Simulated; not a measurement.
# Sm2Cu6As5, r2SCAN: a self-consistent calculation at fixed positions

Program: an electronic-structure code (development build), plane waves with its own PAW datasets. The cell is a known structure type with other elements put in, then strained and with its atoms displaced. It was generated, and needn't be a real material.

## Input

Lengths are in Å, energies in eV and positions fractional. Keys for the starting density, mixing and convergence are left out.

```yaml
crystal:
  lattice:
    - [-0.013009, 4.113332, -0.010211]
    - [4.122541, -0.013009, -0.004442]
    - [2.068067, 2.080737, -12.341671]
  atoms:
    - { symbol: Sm, position: [0.376145, 0.357471, 0.295497] }
    - { symbol: Sm, position: [0.560877, 0.655962, 0.709443] }
    - { symbol: Cu, position: [0.035505, 0.519033, 0.904035] }
    - { symbol: Cu, position: [0.478788, 0.040493, 0.896883] }
    - { symbol: Cu, position: [0.916863, 0.443757, 0.106425] }
    - { symbol: Cu, position: [0.388904, 0.965399, 0.096722] }
    - { symbol: Cu, position: [0.787786, 0.215794, 0.518605] }
    - { symbol: Cu, position: [0.281255, 0.741364, 0.505492] }
    - { symbol: As, position: [0.497562, 0.46961, 0.99536] }
    - { symbol: As, position: [0.14196, 0.062607, 0.786875] }
    - { symbol: As, position: [0.973542, 0.894522, 0.20817] }
    - { symbol: As, position: [0.186724, 0.201659, 0.618424] }
    - { symbol: As, position: [0.880563, 0.788289, 0.379675] }
kpoints:
  mp_grid: { grid: [5, 5, 2], shift: [0.5, 0.5, 0.0] }
magnetization:
  spin_polarized: false
scf:
  occupations: { method: fermi_dirac, width: 0.051 }
  lower_state_search: standard
hamiltonian:
  pseudopotentials: { kind: paw }
  xc: r2scan
basis:
  ecutwfc: 500
```

## Result

- Free energy: -80618.5036 eV per cell, -6201.4234 eV per atom (its zero depends on the PAW datasets)
- Energy extrapolated to zero smearing: -80618.4665 eV per cell
- Valence electrons: 221
- k-points at the start of the run: 26
- Spin: not polarised

Electrons near each atom are the smooth valence density's integral over a sphere (radii in Å: Sm 1.40, Cu 1.40, As 1.40). The spheres may overlap, only waves up to 11 Å⁻¹ are summed, and the values aren't ionic charges.

| Atom | Electrons |
|---|---|
| Sm 1 | 13.82 |
| Sm 2 | 13.92 |
| Cu 3 | 18.87 |
| Cu 4 | 19.05 |
| Cu 5 | 18.79 |
| Cu 6 | 19.17 |
| Cu 7 | 18.66 |
| Cu 8 | 18.61 |
| As 9 | 14.61 |
| As 10 | 14.95 |
| As 11 | 15.02 |
| As 12 | 14.77 |
| As 13 | 14.60 |

Long-wave Fourier components of the smooth valence density, as its integral over the cell times exp(-iG·r), in electrons:

| h k l | d, Å | Re | Im |
|---|---|---|---|
| 0 0 1 | 12.334 | 15.2 | 2.98 |
| 0 0 2 | 6.167 | 24.9 | -4.78 |
| 0 0 3 | 4.111 | -25.5 | 7.54 |
| 0 1 1 | 4.067 | 0.94 | -1.46 |
| 0 1 0 | 4.065 | 4.73 | -2.63 |
| 1 0 1 | 4.061 | 1.98 | -16.8 |
| 1 0 0 | 4.054 | 4.39 | -22.2 |
| 0 1 2 | 3.688 | -24.6 | -7.59 |
| 1 0 2 | 3.686 | -12.7 | 2.68 |
| 0 1 -1 | 3.682 | -20.8 | -8.27 |
| 1 0 -1 | 3.671 | -24.3 | 6.15 |
| 1 0 3 | 3.167 | -15.1 | 2.82 |
| 0 1 3 | 3.167 | -6.19 | -5.90 |
| 0 1 -2 | 3.160 | -3.76 | -2.25 |

This state isn't known to be the ground state.
